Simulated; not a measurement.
# Er3Cr3Cd3, r2SCAN: a self-consistent calculation at fixed positions

Program: an electronic-structure code (development build), plane waves with its own PAW datasets. The cell is a known structure type with other elements put in, at an estimated volume. It was generated, and needn't be a real material.

## Input

Lengths are in Å, energies in eV and positions fractional. Keys for the starting density, mixing and convergence are left out.

```yaml
crystal:
  lattice:
    - [3.68650301, 6.38520566, 0.0]
    - [-3.68650301, 6.38520566, 0.0]
    - [0.0, 0.0, 3.80980779]
  atoms:
    - { symbol: Er, position: [0.59347, 0.40653, 0.0], spin: 3.0 }
    - { symbol: Er, position: [0.40653, 0.0, 0.0], spin: 3.0 }
    - { symbol: Er, position: [0.0, 0.59347, 0.0], spin: 3.0 }
    - { symbol: Cr, position: [0.0, 0.0, 0.0], spin: 3.0 }
    - { symbol: Cr, position: [0.6667, 0.6666, 0.5], spin: 3.0 }
    - { symbol: Cr, position: [0.3333, 0.3334, 0.5], spin: 3.0 }
    - { symbol: Cd, position: [0.25365, 0.74635, 0.5] }
    - { symbol: Cd, position: [0.74635, 0.0, 0.5] }
    - { symbol: Cd, position: [0.0, 0.25365, 0.5] }
kpoints:
  mp_grid: { grid: [3, 3, 5], shift: [0.0, 0.0, 0.0] }
magnetization:
  spin_polarized: true
scf:
  occupations: { method: cold, width: 0.0382 }
hamiltonian:
  pseudopotentials: { kind: paw }
  xc: r2scan
basis:
  ecutwfc: 500
```

## Result

- Free energy: -71250.4097 eV per cell, -7916.7122 eV per atom (its zero depends on the PAW datasets)
- Energy extrapolated to zero smearing: -71250.4095 eV per cell
- Valence electrons: 168
- k-points at the start of the run: 23 (the crystal's symmetry wasn't imposed)
- Spin: collinear
- Total spin moment of the cell: about 2.0 μB

Electrons near each atom are the smooth valence density's integral over a sphere (radii in Å: Er 1.40, Cr 1.40, Cd 1.40). The spheres may overlap, only waves up to 11 Å⁻¹ are summed, and the values aren't ionic charges. The spin moments are the program's own, from other spheres that don't overlap.

| Atom | Electrons | Spin moment, μB |
|---|---|---|
| Er 1 | 19.91 | -3.01 |
| Er 2 | 19.91 | -3.01 |
| Er 3 | 19.91 | -3.01 |
| Cr 4 | 13.33 | 3.68 |
| Cr 5 | 13.25 | 3.59 |
| Cr 6 | 13.25 | 3.59 |
| Cd 7 | 19.03 | 0.00 |
| Cd 8 | 19.03 | 0.00 |
| Cd 9 | 19.03 | 0.00 |

Long-wave Fourier components of the smooth valence density, as its integral over the cell times exp(-iG·r), in electrons:

| h k l | d, Å | Re | Im |
|---|---|---|---|
| 0 1 0 | 6.385 | 4.22 | 0.00 |
| 1 0 0 | 6.385 | 4.23 | 0.00 |
| 1 1 0 | 6.385 | 4.23 | 0.00 |
| 0 0 1 | 3.810 | -7.64 | 0.00 |
| 1 -1 0 | 3.687 | -4.84 | -1.74 |
| 1 2 0 | 3.687 | -4.84 | -1.74 |
| 2 1 0 | 3.687 | -4.84 | 1.74 |
| 0 1 1 | 3.272 | -3.82 | 0.00 |
| 0 1 -1 | 3.272 | -3.82 | 0.00 |
| 1 0 1 | 3.272 | -3.83 | 0.00 |
| 1 0 -1 | 3.272 | -3.83 | 0.00 |
| 1 1 1 | 3.272 | -3.83 | 0.00 |
| 1 1 -1 | 3.272 | -3.83 | 0.00 |
| 0 2 0 | 3.193 | 12.5 | 0.00 |

This state isn't known to be the ground state. An open f shell has many self-consistent states, and a run often ends in a higher one.
